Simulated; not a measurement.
# CaSnSi2O6, PBEsol: a self-consistent calculation at fixed positions

Program: an electronic-structure code (development build), plane waves with its own PAW datasets. The cell is a known structure type with other elements put in, at an estimated volume. It was generated, and needn't be a real material.

## Input

Lengths are in Å, energies in eV and positions fractional. Keys for the starting density, mixing and convergence are left out.

```yaml
crystal:
  lattice:
    - [2.551147, 4.418714, 0.0]
    - [-2.551147, 4.418714, 0.0]
    - [-2.551147, 1.472901, 5.629538]
  atoms:
    - { symbol: Ca, position: [0.0, 0.0, 0.0] }
    - { symbol: Sn, position: [0.5, 0.0, 0.5] }
    - { symbol: Si, position: [0.2395, 0.521, 0.7185] }
    - { symbol: Si, position: [0.7605, 0.479, 0.2815] }
    - { symbol: O, position: [0.508, 0.219, 0.7251] }
    - { symbol: O, position: [0.273, 0.7829, 0.7251] }
    - { symbol: O, position: [0.9441, 0.5479, 0.7251] }
    - { symbol: O, position: [0.492, 0.781, 0.2749] }
    - { symbol: O, position: [0.727, 0.2171, 0.2749] }
    - { symbol: O, position: [0.0559, 0.4521, 0.2749] }
kpoints:
  mp_grid: { grid: [4, 5, 3], shift: [0.5, 0.5, 0.5] }
magnetization:
  spin_polarized: false
scf:
  occupations: { method: gaussian, width: 0.1803 }
  lower_state_search: "off"
hamiltonian:
  pseudopotentials: { kind: paw }
  xc: pbesol
basis:
  ecutwfc: 420
```

## Result

- Free energy: -12353.1913 eV per cell, -1235.3191 eV per atom (its zero depends on the PAW datasets)
- Energy extrapolated to zero smearing: -12353.1912 eV per cell
- Valence electrons: 68
- k-points at the start of the run: 30
- Spin: not polarised

Electrons near each atom are the smooth valence density's integral over a sphere (radii in Å: Ca 1.40, Sn 1.40, Si 1.40, O 0.95). The spheres may overlap, only waves up to 11 Å⁻¹ are summed, and the values aren't ionic charges.

| Atom | Electrons |
|---|---|
| Ca 1 | 8.39 |
| Sn 2 | 12.60 |
| Si 3 | 9.06 |
| Si 4 | 9.06 |
| O 5 | 5.97 |
| O 6 | 5.97 |
| O 7 | 5.97 |
| O 8 | 5.97 |
| O 9 | 5.97 |
| O 10 | 5.97 |

Long-wave Fourier components of the smooth valence density, as its integral over the cell times exp(-iG·r), in electrons:

| h k l | d, Å | Re | Im |
|---|---|---|---|
| 0 0 1 | 5.630 | -9.77 | 0.00 |
| 1 0 0 | 4.275 | -5.15 | 0.00 |
| 0 1 1 | 4.275 | -5.15 | 0.00 |
| 1 1 0 | 4.275 | -5.15 | 0.00 |
| 1 0 -1 | 3.915 | 7.44 | 0.00 |
| 1 1 1 | 3.915 | 7.44 | 0.00 |
| 0 1 0 | 3.915 | 7.44 | 0.00 |
| 1 0 1 | 3.053 | 21.7 | 0.00 |
| 0 1 2 | 3.053 | 21.7 | 0.00 |
| 1 1 -1 | 3.053 | 21.7 | 0.00 |
| 0 0 2 | 2.815 | -13.6 | 0.00 |
| 0 1 -1 | 2.683 | 1.26 | 0.00 |
| 1 0 -2 | 2.683 | 1.26 | 0.00 |
| 1 1 2 | 2.683 | 1.26 | 0.00 |

This state isn't known to be the ground state.
